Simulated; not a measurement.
# PbTe, ωPBEh: a self-consistent calculation at fixed positions

Program: an electronic-structure code (development build), plane waves with its own PAW datasets. The cell is a known structure type with other elements put in, at an estimated volume. It was generated, and needn't be a real material.

## Input

Lengths are in Å, energies in eV and positions fractional. Keys for the starting density, mixing and convergence are left out.

```yaml
crystal:
  lattice:
    - [0.0, 4.439436, 0.0]
    - [4.439436, 0.0, 0.0]
    - [2.219718, 2.219718, -3.45502]
  atoms:
    - { symbol: Pb, position: [0.0, 0.0, 0.0] }
    - { symbol: Te, position: [0.428, 0.428, 0.144] }
kpoints:
  mp_grid: { grid: [3, 3, 3], shift: [0, 0, 0] }
magnetization:
  spin_polarized: false
scf:
  occupations: { method: fermi_dirac, width: 0.0201 }
hamiltonian:
  pseudopotentials: { kind: paw }
  xc: wpbeh
basis:
  ecutwfc: 420
```

## Result

The hybrid ran on the mesh above. Its free energy and density were then corrected to a 5×5×5 mesh, by adding the change that a PBE run showed between the two meshes.

- Free energy: -18879.4718 eV per cell, -9439.7359 eV per atom (its zero depends on the PAW datasets)
- Valence electrons: 30
- k-points at the start of the run: 6
- Spin: not polarised

Electrons near each atom are the smooth valence density's integral over a sphere (radii in Å: Pb 1.40, Te 1.40). The spheres may overlap, only waves up to 11 Å⁻¹ are summed, and the values aren't ionic charges.

| Atom | Electrons |
|---|---|
| Pb 1 | 11.91 |
| Te 2 | 14.15 |

Long-wave Fourier components of the smooth valence density, as its integral over the cell times exp(-iG·r), in electrons:

| h k l | d, Å | Re | Im |
|---|---|---|---|
| 0 1 0 | 3.735 | -0.97 | -4.86 |
| 0 1 1 | 3.735 | -0.97 | 4.86 |
| 1 0 0 | 3.735 | -0.97 | -4.86 |
| 1 0 1 | 3.735 | -0.97 | 4.86 |
| 0 0 1 | 3.455 | 15.0 | -8.35 |
| 1 1 1 | 3.139 | 17.6 | 0.00 |
| 1 -1 0 | 3.139 | 17.6 | 0.00 |
| 1 1 0 | 2.323 | 9.91 | 5.67 |
| 1 1 2 | 2.323 | 9.91 | -5.67 |
| 1 -1 1 | 2.323 | 9.91 | -5.67 |
| 1 -1 -1 | 2.323 | 9.91 | 5.67 |
| 0 2 1 | 2.220 | 11.9 | 0.00 |
| 2 0 1 | 2.220 | 11.9 | 0.00 |
| 0 1 2 | 2.045 | 3.15 | 5.94 |

This state isn't known to be the ground state.
